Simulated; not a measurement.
# BaMn2O3, r2SCAN with spin-orbit coupling: a self-consistent calculation at fixed positions

Program: an electronic-structure code (development build), plane waves with its own PAW datasets. The cell is strained, with displaced atoms. It was generated, and needn't be a real material.

## Input

Lengths are in Å, energies in eV and positions fractional. Keys for the starting density, mixing and convergence are left out.

```yaml
crystal:
  lattice:
    - [-0.00606, 0.013631, 3.607287]
    - [0.010335, -4.404789, -0.016828]
    - [5.701811, 2.182655, -1.804585]
  atoms:
    - { symbol: Ba, position: [0.444493, 0.976698, 0.964969] }
    - { symbol: Mn, position: [0.242017, 0.758004, 0.420494], spin: 4.5, spin_axis: [0.89561, 0.34284, -0.28345] }
    - { symbol: Mn, position: [0.771519, 0.311717, 0.610915], spin: -4.5, spin_axis: [0.89561, 0.34284, -0.28345] }
    - { symbol: O, position: [0.207229, 0.22658, 0.408176] }
    - { symbol: O, position: [0.838632, 0.800246, 0.596377] }
    - { symbol: O, position: [0.989596, 0.522443, 0.994133] }
kpoints:
  mp_grid: { grid: [5, 5, 3], shift: [0.0, 0.5, 0.0] }
magnetization:
  noncollinear: true
  spin_orbit: true
scf:
  occupations: { method: methfessel_paxton, width: 0.0774 }
hamiltonian:
  pseudopotentials: { kind: paw_fr }
  xc: r2scan
basis:
  ecutwfc: 500
```

## Result

- Free energy: -15467.2074 eV per cell, -2577.8679 eV per atom (its zero depends on the PAW datasets)
- Energy extrapolated to zero smearing: -15467.2074 eV per cell
- Valence electrons: 58
- k-points at the start of the run: 75
- Spin: spinor wavefunctions
- Total spin moment of the cell: about (0.0, 0.0, 0.0) μB

Electrons near each atom are the smooth valence density's integral over a sphere (radii in Å: Ba 1.40, Mn 1.40, O 0.95). The spheres may overlap, only waves up to 11 Å⁻¹ are summed, and the values aren't ionic charges. The spin moments are the program's own, under a smooth weight round each atom that overlaps its neighbours', so an atom can show some of a neighbour's spin and they needn't add up to the total.

| Atom | Electrons | Spin moment (x, y, z), μB |
|---|---|---|
| Ba 1 | 7.40 | 0.01, 0.00, 0.00 |
| Mn 2 | 14.22 | 3.70, 1.42, -1.17 |
| Mn 3 | 14.21 | -3.69, -1.41, 1.17 |
| O 4 | 5.68 | -0.07, -0.03, 0.02 |
| O 5 | 5.73 | 0.13, 0.05, -0.04 |
| O 6 | 5.60 | -0.06, -0.02, 0.02 |

Long-wave Fourier components of the smooth valence density, as its integral over the cell times exp(-iG·r), in electrons:

| h k l | d, Å | Re | Im |
|---|---|---|---|
| 0 0 1 | 5.704 | -18.4 | 4.04 |
| 0 1 0 | 4.115 | -1.47 | 2.18 |
| 0 1 -1 | 4.103 | -6.09 | 1.49 |
| 1 0 -1 | 3.443 | 13.2 | -0.02 |
| 1 0 0 | 3.436 | 6.91 | -1.79 |
| 0 1 1 | 2.885 | 5.29 | -2.13 |
| 0 1 -2 | 2.872 | 8.69 | 0.07 |
| 0 0 2 | 2.852 | 17.9 | 0.11 |
| 1 -1 0 | 2.801 | -18.1 | -5.51 |
| 1 1 -1 | 2.780 | -17.1 | 0.88 |
| 1 0 -2 | 2.621 | -21.0 | -1.76 |
| 1 0 1 | 2.613 | -16.9 | 1.85 |
| 1 -1 -1 | 2.520 | 0.40 | 3.66 |
| 1 -1 1 | 2.509 | 4.37 | -0.23 |

This state isn't known to be the ground state.
